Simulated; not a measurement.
# OH2, a composed functional: a self-consistent calculation at fixed positions

Program: an electronic-structure code (development build), plane waves with its own PAW datasets. The system is an isolated atom, molecule or cluster in a periodic box.

## Input

Lengths are in Å, energies in eV and positions fractional. Keys for the starting density, mixing and convergence are left out.

```yaml
crystal:
  lattice:
    - [8.458012, 0.0, 0.0]
    - [0.0, 8.824298, 0.0]
    - [0.0, 0.0, 9.290961]
  atoms:
    - { symbol: O, position: [0.473050567, 0.45341483, 0.469433144] }
    - { symbol: H, position: [0.526949433, 0.54658517, 0.430640877] }
    - { symbol: H, position: [0.488413868, 0.466003143, 0.569359123] }
kpoints:
  mp_grid: { grid: [1, 1, 1], shift: [0, 0, 0] }
magnetization:
  spin_polarized: false
scf:
  occupations: { method: fermi_dirac }
hamiltonian:
  pseudopotentials: { kind: paw }
  xc: { exchange: pbesol, correlation: pbesol, exx: { coeff: 0.109 } }
basis:
  ecutwfc: 420
```

## Result

- Free energy: -592.9939 eV per cell, -197.6646 eV per atom (its zero depends on the PAW datasets)
- Valence electrons: 8
- k-points at the start of the run: 1
- Spin: not polarised

Electrons near each atom are the smooth valence density's integral over a sphere (radii in Å: O 0.95, H 0.66). The spheres may overlap, only waves up to 11 Å⁻¹ are summed, and the values aren't ionic charges.

| Atom | Electrons |
|---|---|
| O 1 | 5.95 |
| H 2 | 0.95 |
| H 3 | 1.12 |

Long-wave Fourier components of the smooth valence density, as its integral over the cell times exp(-iG·r), in electrons:

| h k l | d, Å | Re | Im |
|---|---|---|---|
| 0 0 1 | 9.291 | -7.46 | -1.22 |
| 0 1 0 | 8.824 | -7.33 | -1.78 |
| 1 0 0 | 8.458 | -7.48 | -1.00 |
| 0 1 1 | 6.398 | 6.61 | 2.78 |
| 0 1 -1 | 6.398 | 7.07 | 0.57 |
| 1 0 1 | 6.255 | 6.84 | 2.08 |
| 1 0 -1 | 6.255 | 7.12 | -0.19 |
| 1 1 0 | 6.106 | 6.57 | 2.59 |
| 1 -1 0 | 6.106 | 7.16 | -0.75 |
| 1 1 1 | 5.103 | -5.79 | -3.42 |
| 1 1 -1 | 5.103 | -6.47 | -1.47 |
| 1 -1 1 | 5.103 | -6.78 | -0.39 |
| 1 -1 -1 | 5.103 | -6.60 | 1.79 |
| 0 0 2 | 4.646 | 6.05 | 2.12 |

This state isn't known to be the ground state.
